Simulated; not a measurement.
# RbBH4Ag2Be4, r2SCAN: a self-consistent calculation at fixed positions

Program: an electronic-structure code (development build), plane waves with its own PAW datasets. The cell is a stack of two films. It was generated, and needn't be a real material.

## Input

Lengths are in Å, energies in eV and positions fractional. Keys for the starting density, mixing and convergence are left out.

```yaml
crystal:
  lattice:
    - [5.831236, 0.002789, -0.009174]
    - [-0.058732, -4.079859, 0.003506]
    - [-0.008983, -0.004789, 5.737223]
  atoms:
    - { symbol: Rb, position: [0.993968, 0.354546, 0.240845] }
    - { symbol: B, position: [0.498652, 0.855558, 0.250351] }
    - { symbol: H, position: [0.580539, 0.60638, 0.320137] }
    - { symbol: H, position: [0.58516, 0.091247, 0.307985] }
    - { symbol: H, position: [0.52805, 0.843384, 0.080346] }
    - { symbol: H, position: [0.299981, 0.860876, 0.27275] }
    - { symbol: Ag, position: [0.892931, 0.700327, 0.789417] }
    - { symbol: Ag, position: [0.143974, 0.208282, 0.786007] }
    - { symbol: Be, position: [0.508199, 0.941629, 0.782971] }
    - { symbol: Be, position: [0.523459, 0.448307, 0.795506] }
    - { symbol: Be, position: [0.270665, 0.696547, 0.564152] }
    - { symbol: Be, position: [0.771415, 0.20665, 0.563154] }
kpoints:
  mp_grid: { grid: [3, 5, 3], shift: [0.5, 0.5, 0.5] }
magnetization:
  spin_polarized: false
scf:
  occupations: { method: fermi_dirac }
  lower_state_search: "off"
hamiltonian:
  pseudopotentials: { kind: paw }
  xc: r2scan
basis:
  ecutwfc: 500
```

## Result

- Free energy: -19071.6426 eV per cell, -1589.3035 eV per atom (its zero depends on the PAW datasets)
- Energy extrapolated to zero smearing: -19071.5922 eV per cell
- Valence electrons: 62
- k-points at the start of the run: 23
- Spin: not polarised

Electrons near each atom are the smooth valence density's integral over a sphere (radii in Å: Rb 1.40, B 1.15, H 0.66, Ag 1.40, Be 1.31). The spheres may overlap, only waves up to 11 Å⁻¹ are summed, and the values aren't ionic charges.

| Atom | Electrons |
|---|---|
| Rb 1 | 7.62 |
| B 2 | 4.01 |
| H 3 | 0.80 |
| H 4 | 0.86 |
| H 5 | 0.98 |
| H 6 | 0.83 |
| Ag 7 | 18.40 |
| Ag 8 | 18.43 |
| Be 9 | 2.18 |
| Be 10 | 2.11 |
| Be 11 | 1.82 |
| Be 12 | 1.82 |

Long-wave Fourier components of the smooth valence density, as its integral over the cell times exp(-iG·r), in electrons:

| h k l | d, Å | Re | Im |
|---|---|---|---|
| 1 0 0 | 5.831 | 22.5 | -2.02 |
| 0 0 1 | 5.737 | 6.37 | 24.5 |
| 1 0 -1 | 4.096 | 2.16 | -17.2 |
| 1 0 1 | 4.083 | 7.17 | 16.4 |
| 0 1 0 | 4.080 | -1.98 | -1.66 |
| 1 -1 0 | 3.366 | 11.0 | -1.37 |
| 0 1 1 | 3.328 | -1.33 | 0.81 |
| 0 1 -1 | 3.322 | 1.15 | -0.04 |
| 1 1 0 | 3.320 | -22.0 | -9.61 |
| 2 0 0 | 2.915 | 6.24 | -0.61 |
| 1 -1 -1 | 2.908 | -6.60 | -20.3 |
| 1 -1 1 | 2.899 | 14.4 | 17.6 |
| 1 1 -1 | 2.874 | -3.31 | 12.3 |
| 1 1 1 | 2.873 | -7.57 | -14.6 |

This state isn't known to be the ground state.
